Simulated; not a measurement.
# SnBe2Br6, PBE: a self-consistent calculation at fixed positions

Program: an electronic-structure code (development build), plane waves with its own PAW datasets. The cell is a known structure type with other elements put in, at an estimated volume. It was generated, and needn't be a real material.

## Input

Lengths are in Å, energies in eV and positions fractional. Keys for the starting density, mixing and convergence are left out.

```yaml
crystal:
  lattice:
    - [0.0, 4.771487, 4.771487]
    - [4.771487, 0.0, 4.771487]
    - [4.771487, 4.771487, 0.0]
  atoms:
    - { symbol: Sn, position: [0.0, 0.0, 0.0] }
    - { symbol: Be, position: [0.25, 0.25, 0.25] }
    - { symbol: Be, position: [0.75, 0.75, 0.75] }
    - { symbol: Br, position: [0.755, 0.245, 0.245] }
    - { symbol: Br, position: [0.245, 0.755, 0.245] }
    - { symbol: Br, position: [0.245, 0.755, 0.755] }
    - { symbol: Br, position: [0.755, 0.245, 0.755] }
    - { symbol: Br, position: [0.245, 0.245, 0.755] }
    - { symbol: Br, position: [0.755, 0.755, 0.245] }
kpoints:
  mp_grid: { grid: [3, 3, 3], shift: [0.0, 0.0, 0.0] }
magnetization:
  spin_polarized: false
scf:
  occupations: { method: fermi_dirac }
  lower_state_search: "off"
hamiltonian:
  pseudopotentials: { kind: paw }
  xc: pbe
basis:
  ecutwfc: 420
```

## Result

- Free energy: -22903.0089 eV per cell, -2544.7788 eV per atom (its zero depends on the PAW datasets)
- Energy extrapolated to zero smearing: -22902.9704 eV per cell
- Valence electrons: 60
- k-points at the start of the run: 4
- Spin: not polarised

Electrons near each atom are the smooth valence density's integral over a sphere (radii in Å: Sn 1.40, Be 1.31, Br 1.40). The spheres may overlap, only waves up to 11 Å⁻¹ are summed, and the values aren't ionic charges.

| Atom | Electrons |
|---|---|
| Sn 1 | 13.14 |
| Be 2 | 0.85 |
| Be 3 | 0.85 |
| Br 4 | 6.24 |
| Br 5 | 6.24 |
| Br 6 | 6.24 |
| Br 7 | 6.24 |
| Br 8 | 6.24 |
| Br 9 | 6.24 |

Long-wave Fourier components of the smooth valence density, as its integral over the cell times exp(-iG·r), in electrons:

| h k l | d, Å | Re | Im |
|---|---|---|---|
| 0 0 1 | 5.510 | 12.5 | 0.00 |
| 0 1 0 | 5.510 | 12.5 | 0.00 |
| 1 0 0 | 5.510 | 12.5 | 0.00 |
| 1 1 1 | 5.510 | 12.5 | 0.00 |
| 0 1 1 | 4.771 | 18.8 | 0.00 |
| 1 0 1 | 4.771 | 18.8 | 0.00 |
| 1 1 0 | 4.771 | 18.8 | 0.00 |
| 0 1 -1 | 3.374 | 2.70 | 0.00 |
| 1 0 -1 | 3.374 | 2.70 | 0.00 |
| 1 1 2 | 3.374 | 2.70 | 0.00 |
| 1 2 1 | 3.374 | 2.70 | 0.00 |
| 1 -1 0 | 3.374 | 2.70 | 0.00 |
| 2 1 1 | 3.374 | 2.70 | 0.00 |
| 0 1 2 | 2.877 | 7.66 | 0.00 |

This state isn't known to be the ground state.
